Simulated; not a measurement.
# Ga4As4, PBE: a self-consistent calculation at fixed positions

Program: an electronic-structure code (development build), plane waves with its own PAW datasets. The cell is strained, with displaced atoms. It was generated, and needn't be a real material.

## Input

Lengths are in Å, energies in eV and positions fractional. Keys for the starting density, mixing and convergence are left out.

```yaml
crystal:
  lattice:
    - [-2.756842, -0.006289, 2.795181]
    - [2.791547, -5.607562, 2.842463]
    - [2.767892, 5.571329, 2.793653]
  atoms:
    - { symbol: Ga, position: [0.02553, 0.979805, 0.956537] }
    - { symbol: Ga, position: [0.022695, 0.523491, 0.511018] }
    - { symbol: Ga, position: [0.522475, 0.024124, 0.519551] }
    - { symbol: Ga, position: [0.555143, 0.512909, 0.062577] }
    - { symbol: As, position: [0.034722, 0.164681, 0.395762] }
    - { symbol: As, position: [0.04747, 0.643174, 0.8641] }
    - { symbol: As, position: [0.507955, 0.088752, 0.859763] }
    - { symbol: As, position: [0.44969, 0.681019, 0.348217] }
kpoints:
  mp_grid: { grid: [5, 3, 3], shift: [0.0, 0.5, 0.5] }
magnetization:
  spin_polarized: false
scf:
  occupations: { method: fermi_dirac }
  lower_state_search: "off"
hamiltonian:
  pseudopotentials: { kind: paw }
  xc: pbe
basis:
  ecutwfc: 420
```

## Result

- Free energy: -34554.7315 eV per cell, -4319.3414 eV per atom (its zero depends on the PAW datasets)
- Energy extrapolated to zero smearing: -34554.7227 eV per cell
- Valence electrons: 112
- k-points at the start of the run: 23
- Spin: not polarised

Electrons near each atom are the smooth valence density's integral over a sphere (radii in Å: Ga 1.40, As 1.40). The spheres may overlap, only waves up to 11 Å⁻¹ are summed, and the values aren't ionic charges.

| Atom | Electrons |
|---|---|
| Ga 1 | 12.51 |
| Ga 2 | 12.22 |
| Ga 3 | 12.48 |
| Ga 4 | 12.46 |
| As 5 | 14.21 |
| As 6 | 14.35 |
| As 7 | 14.45 |
| As 8 | 14.70 |

Long-wave Fourier components of the smooth valence density, as its integral over the cell times exp(-iG·r), in electrons:

| h k l | d, Å | Re | Im |
|---|---|---|---|
| 0 1 0 | 6.488 | 4.24 | 6.50 |
| 0 0 1 | 6.432 | -2.28 | 2.29 |
| 0 1 -1 | 5.589 | -0.45 | -4.08 |
| 0 1 1 | 3.958 | 0.52 | 15.7 |
| 1 0 0 | 3.926 | 0.26 | -7.18 |
| 0 2 -1 | 3.383 | 6.83 | -5.59 |
| 1 1 0 | 3.378 | -2.14 | -0.73 |
| 1 0 1 | 3.365 | -2.36 | 10.5 |
| 0 1 -2 | 3.360 | 6.65 | -18.2 |
| 1 -1 0 | 3.339 | -10.4 | 1.86 |
| 1 0 -1 | 3.337 | -1.12 | -3.30 |
| 0 2 0 | 3.244 | 26.8 | -42.1 |
| 1 1 -1 | 3.217 | 46.5 | 33.4 |
| 0 0 2 | 3.216 | 28.8 | 35.7 |

This state isn't known to be the ground state.
